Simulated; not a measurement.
# Os2Ga4, r2SCAN: a self-consistent calculation at fixed positions

Program: an electronic-structure code (development build), plane waves with its own PAW datasets. The cell is a known structure type with other elements put in, then strained and with its atoms displaced. It was generated, and needn't be a real material.

## Input

Lengths are in Å, energies in eV and positions fractional. Keys for the starting density, mixing and convergence are left out.

```yaml
crystal:
  lattice:
    - [5.236827, 0.125882, -0.034645]
    - [0.141693, 5.90827, -0.021023]
    - [-0.018724, -0.010094, 2.784341]
  atoms:
    - { symbol: Os, position: [0.004975, 0.005021, 0.995114] }
    - { symbol: Os, position: [0.491655, 0.498171, 0.461446] }
    - { symbol: Ga, position: [0.18121, 0.361751, 0.017048] }
    - { symbol: Ga, position: [0.81101, 0.63326, 0.001892] }
    - { symbol: Ga, position: [0.690212, 0.140354, 0.460518] }
    - { symbol: Ga, position: [0.325104, 0.848343, 0.50871] }
kpoints:
  mp_grid: { grid: [4, 3, 6], shift: [0.0, 0.0, 0.0] }
magnetization:
  spin_polarized: false
scf:
  occupations: { method: fermi_dirac }
  lower_state_search: "off"
hamiltonian:
  pseudopotentials: { kind: paw }
  xc: r2scan
basis:
  ecutwfc: 500
```

## Result

- Free energy: -37951.0163 eV per cell, -6325.1694 eV per atom (its zero depends on the PAW datasets)
- Energy extrapolated to zero smearing: -37950.9666 eV per cell
- Valence electrons: 84
- k-points at the start of the run: 38
- Spin: not polarised

Electrons near each atom are the smooth valence density's integral over a sphere (radii in Å: Os 1.40, Ga 1.40). The spheres may overlap, only waves up to 11 Å⁻¹ are summed, and the values aren't ionic charges.

| Atom | Electrons |
|---|---|
| Os 1 | 15.58 |
| Os 2 | 15.72 |
| Ga 3 | 12.88 |
| Ga 4 | 12.68 |
| Ga 5 | 12.93 |
| Ga 6 | 12.91 |

Long-wave Fourier components of the smooth valence density, as its integral over the cell times exp(-iG·r), in electrons:

| h k l | d, Å | Re | Im |
|---|---|---|---|
| 0 1 0 | 5.903 | -1.18 | -0.34 |
| 1 0 0 | 5.232 | -0.31 | -0.45 |
| 1 1 0 | 4.012 | 13.4 | -0.90 |
| 1 -1 0 | 3.825 | 11.6 | 2.22 |
| 0 2 0 | 2.951 | 10.9 | -0.81 |
| 0 0 1 | 2.784 | 0.45 | -4.52 |
| 1 2 0 | 2.625 | 31.0 | -0.14 |
| 2 0 0 | 2.616 | -7.01 | 0.86 |
| 0 1 -1 | 2.525 | -3.23 | -2.51 |
| 1 -2 0 | 2.519 | -28.4 | 1.64 |
| 0 1 1 | 2.512 | -8.32 | 0.79 |
| 1 0 -1 | 2.471 | 25.8 | -1.85 |
| 1 0 1 | 2.445 | 28.4 | 2.32 |
| 2 1 0 | 2.435 | -17.5 | -0.60 |

This state isn't known to be the ground state.
